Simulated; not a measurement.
# NdRh2Sn2, r2SCAN: a self-consistent calculation at fixed positions

Program: an electronic-structure code (development build), plane waves with its own PAW datasets. The cell is a known structure type with other elements put in, at an estimated volume. It was generated, and needn't be a real material.

## Input

Lengths are in Å, energies in eV and positions fractional. Keys for the starting density, mixing and convergence are left out.

```yaml
crystal:
  lattice:
    - [0.0, 4.359136, 0.0]
    - [4.359136, 0.0, 0.0]
    - [2.179568, 2.179568, -5.438686]
  atoms:
    - { symbol: Nd, position: [0.0, 0.0, 0.0] }
    - { symbol: Rh, position: [0.75, 0.25, 0.5] }
    - { symbol: Rh, position: [0.25, 0.75, 0.5] }
    - { symbol: Sn, position: [0.3755, 0.3755, 0.249] }
    - { symbol: Sn, position: [0.6245, 0.6245, 0.751] }
kpoints:
  mp_grid: { grid: [5, 5, 4], shift: [0.0, 0.0, 0.5] }
magnetization:
  spin_polarized: false
scf:
  occupations: { method: methfessel_paxton, width: 0.0139 }
hamiltonian:
  pseudopotentials: { kind: paw }
  xc: r2scan
basis:
  ecutwfc: 500
```

## Result

- Free energy: -32253.4202 eV per cell, -6450.6840 eV per atom (its zero depends on the PAW datasets)
- Energy extrapolated to zero smearing: -32253.4202 eV per cell
- Valence electrons: 76
- k-points at the start of the run: 50 (the crystal's symmetry wasn't imposed)
- Spin: not polarised

Electrons near each atom are the smooth valence density's integral over a sphere (radii in Å: Nd 1.40, Rh 1.40, Sn 1.40). The spheres may overlap, only waves up to 11 Å⁻¹ are summed, and the values aren't ionic charges.

| Atom | Electrons |
|---|---|
| Nd 1 | 11.46 |
| Rh 2 | 16.40 |
| Rh 3 | 16.40 |
| Sn 4 | 12.65 |
| Sn 5 | 12.65 |

Long-wave Fourier components of the smooth valence density, as the integral over the cell of the density times exp(-iG·r), in electrons:

| h k l | d, Å | Re | Im |
|---|---|---|---|
| 0 0 1 | 5.439 | -18.5 | 0.00 |
| 0 1 0 | 4.046 | -5.51 | 0.00 |
| 0 1 1 | 4.046 | -5.51 | 0.00 |
| 1 0 0 | 4.046 | -5.51 | 0.00 |
| 1 0 1 | 4.046 | -5.51 | 0.00 |
| 1 1 1 | 3.082 | 1.39 | 0.00 |
| 1 -1 0 | 3.082 | 1.39 | 0.00 |
| 0 1 2 | 2.788 | 16.6 | 0.00 |
| 0 1 -1 | 2.788 | 16.6 | 0.00 |
| 1 0 2 | 2.788 | 16.6 | 0.00 |
| 1 0 -1 | 2.788 | 16.6 | 0.00 |
| 0 0 2 | 2.719 | 10.2 | 0.00 |
| 1 1 0 | 2.682 | 25.0 | 0.00 |
| 1 1 2 | 2.682 | 25.0 | 0.00 |

This state isn't known to be the ground state. Spin polarisation was switched off, and a magnetic state may lie much lower.
